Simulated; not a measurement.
# Mn4Ge4Y4, PBE with spin-orbit coupling: a self-consistent calculation at fixed positions

Program: an electronic-structure code (development build), plane waves with its own PAW datasets. The cell is strained, with displaced atoms. It was generated, and needn't be a real material.

## Input

Lengths are in Å, energies in eV and positions fractional. Keys for the starting density, mixing and convergence are left out.

```yaml
crystal:
  lattice:
    - [6.908358, -0.120938, 0.030813]
    - [-0.070523, 4.1282, 0.027538]
    - [0.035744, 0.054781, 7.605352]
  atoms:
    - { symbol: Mn, position: [0.161973, 0.258394, 0.060275] }
    - { symbol: Mn, position: [0.311147, 0.799373, 0.566152] }
    - { symbol: Mn, position: [0.689016, 0.255873, 0.484444] }
    - { symbol: Mn, position: [0.866412, 0.751494, 0.95593] }
    - { symbol: Ge, position: [0.262822, 0.270847, 0.378939] }
    - { symbol: Ge, position: [0.244913, 0.732224, 0.882669] }
    - { symbol: Ge, position: [0.739906, 0.219357, 0.117233] }
    - { symbol: Ge, position: [0.742547, 0.734397, 0.621565] }
    - { symbol: "Y", position: [0.013303, 0.228301, 0.671869] }
    - { symbol: "Y", position: [0.485463, 0.743026, 0.194498] }
    - { symbol: "Y", position: [0.514464, 0.249863, 0.817612] }
    - { symbol: "Y", position: [0.962446, 0.709655, 0.342943] }
kpoints:
  mp_grid: { grid: [3, 4, 3], shift: [0.5, 0.0, 0.0] }
magnetization:
  noncollinear: true
  spin_orbit: true
scf:
  occupations: { method: methfessel_paxton, width: 0.2447 }
hamiltonian:
  pseudopotentials: { kind: paw_fr }
  xc: pbe
basis:
  ecutwfc: 420
```

## Result

- Free energy: -48174.8096 eV per cell, -4014.5675 eV per atom (its zero depends on the PAW datasets)
- Energy extrapolated to zero smearing: -48174.8070 eV per cell
- Valence electrons: 160
- k-points at the start of the run: 19
- Spin: spinor wavefunctions, with every site's spin moment under 0.01 μB

Electrons near each atom are the smooth valence density's integral over a sphere (radii in Å: Mn 1.40, Ge 1.40, Y 1.40). The spheres may overlap, only waves up to 11 Å⁻¹ are summed, and the values aren't ionic charges.

| Atom | Electrons |
|---|---|
| Mn 1 | 14.45 |
| Mn 2 | 14.56 |
| Mn 3 | 14.73 |
| Mn 4 | 14.42 |
| Ge 5 | 13.25 |
| Ge 6 | 13.31 |
| Ge 7 | 13.22 |
| Ge 8 | 13.46 |
| Y 9 | 9.15 |
| Y 10 | 9.03 |
| Y 11 | 9.05 |
| Y 12 | 9.13 |

Long-wave Fourier components of the smooth valence density, as the integral over the cell of the density times exp(-iG·r), in electrons:

| h k l | d, Å | Re | Im |
|---|---|---|---|
| 0 0 1 | 7.605 | -2.43 | 3.19 |
| 1 0 0 | 6.905 | 3.94 | -0.06 |
| 1 0 1 | 5.136 | 10.1 | -2.48 |
| 1 0 -1 | 5.088 | 10.7 | -2.86 |
| 0 1 0 | 4.126 | -0.06 | -0.61 |
| 0 0 2 | 3.802 | 25.6 | -7.11 |
| 0 1 1 | 3.648 | -19.7 | 3.28 |
| 0 1 -1 | 3.605 | 18.7 | -1.16 |
| 1 -1 0 | 3.597 | -3.46 | -2.86 |
| 1 1 0 | 3.489 | -0.19 | 3.00 |
| 2 0 0 | 3.453 | -40.7 | 1.68 |
| 1 0 2 | 3.344 | 24.7 | 5.65 |
| 1 0 -2 | 3.317 | -11.7 | 0.59 |
| 1 -1 -1 | 3.261 | 0.40 | 7.84 |

A later search on this cell and these settings reached a state 195 meV per atom lower, so the state above isn't the ground state.
